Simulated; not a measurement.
# SeCs2Br6, r2SCAN: a self-consistent calculation at fixed positions

Program: an electronic-structure code (development build), plane waves with its own PAW datasets. The cell is a known structure type with other elements put in, then strained and with its atoms displaced. It was generated, and needn't be a real material.

## Input

Lengths are in Å, energies in eV and positions fractional. Keys for the starting density, mixing and convergence are left out.

```yaml
crystal:
  lattice:
    - [0.016159, 5.421598, 5.46201]
    - [5.451107, 0.002903, 5.475266]
    - [5.47086, 5.454606, -0.016849]
  atoms:
    - { symbol: Se, position: [0.985012, 0.001651, 0.979721] }
    - { symbol: Cs, position: [0.24943, 0.274586, 0.255373] }
    - { symbol: Cs, position: [0.758652, 0.7633, 0.748389] }
    - { symbol: Br, position: [0.779755, 0.238306, 0.227345] }
    - { symbol: Br, position: [0.228861, 0.762162, 0.248169] }
    - { symbol: Br, position: [0.222418, 0.754725, 0.778547] }
    - { symbol: Br, position: [0.763486, 0.220239, 0.777176] }
    - { symbol: Br, position: [0.220695, 0.235341, 0.77472] }
    - { symbol: Br, position: [0.750903, 0.76649, 0.233622] }
kpoints:
  mp_grid: { grid: [3, 3, 3], shift: [0.0, 0.5, 0.5] }
magnetization:
  spin_polarized: false
scf:
  occupations: { method: fermi_dirac }
  lower_state_search: "off"
hamiltonian:
  pseudopotentials: { kind: paw }
  xc: r2scan
basis:
  ecutwfc: 500
```

## Result

- Free energy: -33616.4645 eV per cell, -3735.1627 eV per atom (its zero depends on the PAW datasets)
- Energy extrapolated to zero smearing: -33616.4645 eV per cell
- Valence electrons: 76
- k-points at the start of the run: 14
- Spin: not polarised

Electrons near each atom are the smooth valence density's integral over a sphere (radii in Å: Se 1.40, Cs 1.40, Br 1.40). The spheres may overlap, only waves up to 11 Å⁻¹ are summed, and the values aren't ionic charges.

| Atom | Electrons |
|---|---|
| Se 1 | 14.88 |
| Cs 2 | 6.67 |
| Cs 3 | 6.68 |
| Br 4 | 6.05 |
| Br 5 | 6.05 |
| Br 6 | 6.09 |
| Br 7 | 6.14 |
| Br 8 | 6.06 |
| Br 9 | 6.06 |

Long-wave Fourier components of the smooth valence density, as its integral over the cell times exp(-iG·r), in electrons:

| h k l | d, Å | Re | Im |
|---|---|---|---|
| 0 0 1 | 6.326 | 18.2 | 1.37 |
| 1 1 1 | 6.300 | 16.2 | 2.66 |
| 0 1 0 | 6.296 | 17.0 | 0.10 |
| 1 0 0 | 6.275 | 19.0 | 1.33 |
| 1 1 0 | 5.477 | 12.3 | 3.05 |
| 0 1 1 | 5.453 | 12.4 | 2.57 |
| 1 0 1 | 5.436 | 12.0 | 4.48 |
| 0 1 -1 | 3.869 | 13.0 | -3.55 |
| 1 0 -1 | 3.865 | 13.4 | -0.69 |
| 1 2 1 | 3.863 | 12.2 | -0.12 |
| 1 1 2 | 3.863 | 12.1 | 3.63 |
| 2 1 1 | 3.848 | 12.2 | 0.58 |
| 1 -1 0 | 3.837 | 13.0 | 3.33 |
| 1 1 -1 | 3.307 | 11.9 | -0.49 |

This state isn't known to be the ground state.
